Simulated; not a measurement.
# As2Mn2O, a composed functional: a self-consistent calculation at fixed positions

Program: an electronic-structure code (development build), plane waves with its own PAW datasets. The cell is a known structure type with other elements put in, then strained and with its atoms displaced. It was generated, and needn't be a real material.

## Input

Lengths are in Å, energies in eV and positions fractional. Keys for the starting density, mixing and convergence are left out.

```yaml
crystal:
  lattice:
    - [1.954511, 3.397742, 0.001753]
    - [-1.965977, 3.404362, -0.002411]
    - [0.006862, -0.000627, 6.430462]
  atoms:
    - { symbol: As, position: [0.347331, 0.346627, 0.249665] }
    - { symbol: As, position: [0.665485, 0.63032, 0.735538] }
    - { symbol: Mn, position: [0.349187, 0.328961, 0.629813] }
    - { symbol: Mn, position: [0.677187, 0.641418, 0.383083] }
    - { symbol: O, position: [0.047876, 0.011588, 0.996336] }
kpoints:
  mp_grid: { grid: [3, 3, 2], shift: [0, 0, 0] }
magnetization:
  spin_polarized: false
scf:
  occupations: { method: fermi_dirac, width: 0.1305 }
hamiltonian:
  pseudopotentials: { kind: paw }
  xc:
    exchange: pbe
    correlation: pbe
    exx: [{ coeff: 0.215, omega: 1.009 }, { coeff: 0.107 }]
basis:
  ecutwfc: 420
```

## Result

The hybrid ran on the mesh above. Its free energy and density were then corrected to a 5×5×3 mesh, by adding the change that a PBE run showed between the two meshes.

- Free energy: -18068.5406 eV per cell, -3613.7081 eV per atom (its zero depends on the PAW datasets)
- Valence electrons: 66
- k-points at the start of the run: 10
- Spin: not polarised

Electrons near each atom are the smooth valence density's integral over a sphere (radii in Å: As 1.40, Mn 1.40, O 0.95). The spheres may overlap, only waves up to 11 Å⁻¹ are summed, and the values aren't ionic charges.

| Atom | Electrons |
|---|---|
| As 1 | 14.07 |
| As 2 | 14.29 |
| Mn 3 | 14.73 |
| Mn 4 | 14.74 |
| O 5 | 5.30 |

Long-wave Fourier components of the smooth valence density, as its integral over the cell times exp(-iG·r), in electrons:

| h k l | d, Å | Re | Im |
|---|---|---|---|
| 0 0 1 | 6.431 | -15.1 | 0.86 |
| 0 1 0 | 3.402 | -21.2 | -2.46 |
| 1 1 0 | 3.401 | -11.8 | -2.06 |
| 1 0 0 | 3.392 | -18.5 | 0.05 |
| 0 0 2 | 3.215 | -15.4 | -1.78 |
| 0 1 -1 | 3.009 | 16.9 | -0.48 |
| 1 1 -1 | 3.007 | 4.89 | -0.49 |
| 1 1 1 | 3.006 | 16.6 | 0.23 |
| 0 1 1 | 3.004 | 9.93 | -0.93 |
| 1 0 1 | 3.002 | 7.95 | -3.81 |
| 1 0 -1 | 2.998 | 16.8 | -2.68 |
| 0 1 -2 | 2.339 | 26.6 | 1.80 |
| 1 1 -2 | 2.337 | -5.85 | -3.29 |
| 1 1 2 | 2.336 | 22.3 | -1.80 |

This state isn't known to be the ground state.
